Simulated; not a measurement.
# BaHfP2O8, a composed functional: a self-consistent calculation at fixed positions

Program: an electronic-structure code (development build), plane waves with its own PAW datasets. The cell is a known structure type with other elements put in, at an estimated volume. It was generated, and needn't be a real material.

## Input

Lengths are in Å, energies in eV and positions fractional. Keys for the starting density, mixing and convergence are left out.

```yaml
crystal:
  lattice:
    - [4.120087, 2.647222, 0.0]
    - [4.120087, -2.647222, 0.0]
    - [0.653353, 0.0, -7.816514]
  atoms:
    - { symbol: Ba, position: [0.0, 0.0, 0.0] }
    - { symbol: Hf, position: [0.0, 0.0, 0.5] }
    - { symbol: P, position: [0.6294, 0.6294, 0.7101] }
    - { symbol: P, position: [0.3706, 0.3706, 0.2899] }
    - { symbol: O, position: [0.2852, 0.7632, 0.6877] }
    - { symbol: O, position: [0.2368, 0.7148, 0.3123] }
    - { symbol: O, position: [0.7148, 0.2368, 0.3123] }
    - { symbol: O, position: [0.7632, 0.2852, 0.6877] }
    - { symbol: O, position: [0.7652, 0.7652, 0.5608] }
    - { symbol: O, position: [0.2348, 0.2348, 0.4392] }
    - { symbol: O, position: [0.6862, 0.6862, 0.8878] }
    - { symbol: O, position: [0.3138, 0.3138, 0.1122] }
kpoints:
  mp_grid: { grid: [4, 4, 3], shift: [0.5, 0.5, 0.5] }
magnetization:
  spin_polarized: false
scf:
  occupations: { method: gaussian, width: 0.0946 }
  lower_state_search: "off"
hamiltonian:
  pseudopotentials: { kind: paw }
  xc: { exchange: r2scan, correlation: pbesol }
basis:
  ecutwfc: 500
```

## Result

- Free energy: -27819.0751 eV per cell, -2318.2563 eV per atom (its zero depends on the PAW datasets)
- Energy extrapolated to zero smearing: -27819.0751 eV per cell
- Valence electrons: 94
- k-points at the start of the run: 16
- Spin: not polarised

Electrons near each atom are the smooth valence density's integral over a sphere (radii in Å: Ba 1.40, Hf 1.40, P 1.39, O 0.95). The spheres may overlap, only waves up to 11 Å⁻¹ are summed, and the values aren't ionic charges.

| Atom | Electrons |
|---|---|
| Ba 1 | 7.30 |
| Hf 2 | 24.66 |
| P 3 | 9.72 |
| P 4 | 9.72 |
| O 5 | 6.01 |
| O 6 | 6.01 |
| O 7 | 6.01 |
| O 8 | 6.01 |
| O 9 | 6.03 |
| O 10 | 6.03 |
| O 11 | 5.94 |
| O 12 | 5.94 |

Long-wave Fourier components of the smooth valence density, as its integral over the cell times exp(-iG·r), in electrons:

| h k l | d, Å | Re | Im |
|---|---|---|---|
| 0 0 1 | 7.816 | -28.6 | 0.00 |
| 0 1 0 | 4.450 | 18.2 | 0.00 |
| 1 0 0 | 4.450 | 18.2 | 0.00 |
| 1 1 0 | 4.106 | 27.6 | 0.00 |
| 0 1 1 | 3.944 | -31.2 | 0.00 |
| 1 0 1 | 3.944 | -31.2 | 0.00 |
| 0 0 2 | 3.908 | 15.3 | 0.00 |
| 0 1 -1 | 3.794 | -4.13 | 0.00 |
| 1 0 -1 | 3.794 | -4.13 | 0.00 |
| 1 1 1 | 3.766 | -4.26 | 0.00 |
| 1 1 -1 | 3.516 | -31.1 | 0.00 |
| 0 1 2 | 3.004 | 22.5 | 0.00 |
| 1 0 2 | 3.004 | 22.5 | 0.00 |
| 1 1 2 | 2.957 | 3.46 | 0.00 |

This state isn't known to be the ground state.
